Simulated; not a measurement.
# Na4HgP2, r2SCAN: a self-consistent calculation at fixed positions

Program: an electronic-structure code (development build), plane waves with its own PAW datasets. The cell is a known structure type with other elements put in, at an estimated volume. It was generated, and needn't be a real material.

## Input

Lengths are in Å, energies in eV and positions fractional. Keys for the starting density, mixing and convergence are left out.

```yaml
crystal:
  lattice:
    - [2.505022, 4.338825, 0.0]
    - [-2.505022, 4.338825, 0.0]
    - [0.0, -2.892547, 7.944272]
  atoms:
    - { symbol: Na, position: [0.3891, 0.3891, 0.1673] }
    - { symbol: Na, position: [0.6109, 0.6109, 0.8327] }
    - { symbol: Hg, position: [0.0, 0.0, 0.0] }
    - { symbol: P, position: [0.0883, 0.0883, 0.2649] }
    - { symbol: P, position: [0.9117, 0.9117, 0.7351] }
    - { symbol: Na, position: [0.208, 0.208, 0.624] }
    - { symbol: Na, position: [0.792, 0.792, 0.376] }
kpoints:
  mp_grid: { grid: [4, 4, 3], shift: [0.5, 0.5, 0.5] }
magnetization:
  spin_polarized: false
scf:
  occupations: { method: gaussian, width: 0.0905 }
  lower_state_search: "off"
hamiltonian:
  pseudopotentials: { kind: paw }
  xc: r2scan
basis:
  ecutwfc: 500
```

## Result

- Free energy: -21302.5063 eV per cell, -3043.2152 eV per atom (its zero depends on the PAW datasets)
- Energy extrapolated to zero smearing: -21302.5063 eV per cell
- Valence electrons: 66
- k-points at the start of the run: 16
- Spin: not polarised

Electrons near each atom are the smooth valence density's integral over a sphere (radii in Å: Na 1.40, Hg 1.40, P 1.39). The spheres may overlap, only waves up to 11 Å⁻¹ are summed, and the values aren't ionic charges.

| Atom | Electrons |
|---|---|
| Na 1 | 8.27 |
| Na 2 | 8.27 |
| Hg 3 | 19.25 |
| P 4 | 4.92 |
| P 5 | 4.92 |
| Na 6 | 8.26 |
| Na 7 | 8.26 |

Long-wave Fourier components of the smooth valence density, as its integral over the cell times exp(-iG·r), in electrons:

| h k l | d, Å | Re | Im |
|---|---|---|---|
| 0 0 1 | 7.944 | 14.0 | 0.00 |
| 0 1 0 | 4.269 | 13.5 | 0.00 |
| 1 1 -1 | 4.269 | 13.5 | 0.00 |
| 1 0 0 | 4.269 | 13.5 | 0.00 |
| 0 1 -1 | 4.077 | 7.81 | 0.00 |
| 1 0 -1 | 4.077 | 7.81 | 0.00 |
| 1 1 0 | 4.077 | 7.81 | 0.00 |
| 0 0 2 | 3.972 | 1.71 | 0.00 |
| 1 1 -2 | 3.507 | 4.70 | 0.00 |
| 0 1 1 | 3.507 | 4.70 | 0.00 |
| 1 0 1 | 3.507 | 4.70 | 0.00 |
| 0 1 -2 | 3.209 | 35.3 | 0.00 |
| 1 1 1 | 3.209 | 35.3 | 0.00 |
| 1 0 -2 | 3.209 | 35.3 | 0.00 |

This state isn't known to be the ground state.
